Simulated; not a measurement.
# SbMn2Na3O6, r2SCAN: a self-consistent calculation at fixed positions

Program: an electronic-structure code (development build), plane waves with its own PAW datasets. The cell is strained, with displaced atoms. It was generated, and needn't be a real material.

## Input

Lengths are in Å, energies in eV and positions fractional. Keys for the starting density, mixing and convergence are left out.

```yaml
crystal:
  lattice:
    - [2.798486, 4.840317, 0.126178]
    - [2.708407, -4.788175, -0.049945]
    - [1.78868, -0.082638, -5.322467]
  atoms:
    - { symbol: Sb, position: [0.006869, 0.013543, 0.988475] }
    - { symbol: Mn, position: [0.714677, 0.356276, 0.024334] }
    - { symbol: Mn, position: [0.312578, 0.642032, 0.0318] }
    - { symbol: Na, position: [0.542504, 0.508571, 0.477938] }
    - { symbol: Na, position: [0.825009, 0.172251, 0.497144] }
    - { symbol: Na, position: [0.16838, 0.850389, 0.461587] }
    - { symbol: O, position: [0.656124, 0.966572, 0.210251] }
    - { symbol: O, position: [0.0314, 0.360509, 0.795762] }
    - { symbol: O, position: [0.402836, 0.06462, 0.759858] }
    - { symbol: O, position: [0.921445, 0.645422, 0.193115] }
    - { symbol: O, position: [0.790242, 0.768314, 0.790464] }
    - { symbol: O, position: [0.215456, 0.211238, 0.210017] }
kpoints:
  mp_grid: { grid: [4, 4, 4], shift: [0.5, 0.5, 0.5] }
magnetization:
  spin_polarized: false
scf:
  occupations: { method: fermi_dirac }
  lower_state_search: "off"
hamiltonian:
  pseudopotentials: { kind: paw }
  xc: r2scan
basis:
  ecutwfc: 500
```

## Result

- Free energy: -22183.2635 eV per cell, -1848.6053 eV per atom (its zero depends on the PAW datasets)
- Energy extrapolated to zero smearing: -22183.1107 eV per cell
- Valence electrons: 108
- k-points at the start of the run: 32
- Spin: not polarised

Electrons near each atom are the smooth valence density's integral over a sphere (radii in Å: Sb 1.40, Mn 1.40, Na 1.40, O 0.95). The spheres may overlap, only waves up to 11 Å⁻¹ are summed, and the values aren't ionic charges.

| Atom | Electrons |
|---|---|
| Sb 1 | 14.07 |
| Mn 2 | 14.61 |
| Mn 3 | 14.09 |
| Na 4 | 8.46 |
| Na 5 | 8.56 |
| Na 6 | 8.59 |
| O 7 | 5.72 |
| O 8 | 5.74 |
| O 9 | 5.60 |
| O 10 | 5.84 |
| O 11 | 5.73 |
| O 12 | 5.77 |

Long-wave Fourier components of the smooth valence density, as its integral over the cell times exp(-iG·r), in electrons:

| h k l | d, Å | Re | Im |
|---|---|---|---|
| 0 0 1 | 5.344 | 22.2 | -6.49 |
| 1 -1 0 | 4.811 | -0.17 | -1.64 |
| 1 0 0 | 4.662 | 8.78 | 5.18 |
| 0 1 0 | 4.548 | 1.68 | -1.95 |
| 0 1 1 | 4.079 | -1.90 | 2.10 |
| 1 0 1 | 4.062 | 5.47 | 0.84 |
| 1 -1 -1 | 3.643 | -1.09 | 3.35 |
| 1 -1 1 | 3.512 | -2.13 | 3.91 |
| 1 0 -1 | 3.140 | 6.09 | -1.82 |
| 0 1 -1 | 3.062 | -6.94 | -2.11 |
| 2 -1 0 | 2.772 | 8.24 | -1.29 |
| 1 1 1 | 2.703 | 6.04 | -5.37 |
| 1 -2 0 | 2.701 | 3.62 | -2.91 |
| 0 0 2 | 2.672 | 22.1 | -2.53 |

This state isn't known to be the ground state.
